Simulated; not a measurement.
# Fe4Dy, r2SCAN: a self-consistent calculation at fixed positions

Program: an electronic-structure code (development build), plane waves with its own PAW datasets. The cell is a crystal's, with a point defect. It was generated, and needn't be a real material.

## Input

Lengths are in Å, energies in eV and positions fractional. Keys for the starting density, mixing and convergence are left out.

```yaml
crystal:
  lattice:
    - [2.328838, 3.996065, -0.085381]
    - [-2.470942, 4.078109, 0.017975]
    - [-0.086482, -0.032563, 4.108195]
  atoms:
    - { symbol: Fe, position: [0.312295, 0.368312, 0.999546] }
    - { symbol: Fe, position: [0.678223, 0.655773, 0.003294] }
    - { symbol: Fe, position: [0.489372, 0.048981, 0.492101] }
    - { symbol: Fe, position: [0.986626, 0.483591, 0.544819] }
    - { symbol: Dy, position: [0.08104, 0.950339, 0.011768] }
kpoints:
  mp_grid: { grid: [5, 4, 5], shift: [0.5, 0.0, 0.5] }
magnetization:
  spin_polarized: false
scf:
  occupations: { method: fermi_dirac }
  lower_state_search: standard
hamiltonian:
  pseudopotentials: { kind: paw }
  xc: r2scan
basis:
  ecutwfc: 500
```

## Result

- Free energy: -28550.5906 eV per cell, -5710.1181 eV per atom (its zero depends on the PAW datasets)
- Energy extrapolated to zero smearing: -28550.3449 eV per cell
- Valence electrons: 84
- k-points at the start of the run: 51
- Spin: not polarised

Electrons near each atom are the smooth valence density's integral over a sphere (radii in Å: Fe 1.40, Dy 1.40). The spheres may overlap, only waves up to 11 Å⁻¹ are summed, and the values aren't ionic charges.

| Atom | Electrons |
|---|---|
| Fe 1 | 16.02 |
| Fe 2 | 15.90 |
| Fe 3 | 15.75 |
| Fe 4 | 15.93 |
| Dy 5 | 18.14 |

Long-wave Fourier components of the smooth valence density, as its integral over the cell times exp(-iG·r), in electrons:

| h k l | d, Å | Re | Im |
|---|---|---|---|
| 0 1 0 | 4.187 | -2.47 | 0.57 |
| 0 0 1 | 4.105 | 15.7 | 1.68 |
| 1 0 0 | 4.059 | 2.36 | -7.53 |
| 1 1 0 | 4.035 | -23.1 | -1.72 |
| 0 1 1 | 2.974 | -1.44 | 5.01 |
| 1 0 -1 | 2.954 | 2.61 | -9.49 |
| 1 1 -1 | 2.903 | 22.7 | 0.72 |
| 0 1 -1 | 2.890 | -2.77 | 13.7 |
| 1 1 1 | 2.853 | 23.0 | -5.82 |
| 1 0 1 | 2.823 | 1.48 | -3.33 |
| 1 -1 0 | 2.397 | 7.08 | -9.04 |
| 1 2 0 | 2.382 | 30.2 | 6.70 |
| 2 1 0 | 2.311 | 26.8 | -10.9 |
| 1 -1 -1 | 2.110 | 40.5 | 0.87 |

This state isn't known to be the ground state.
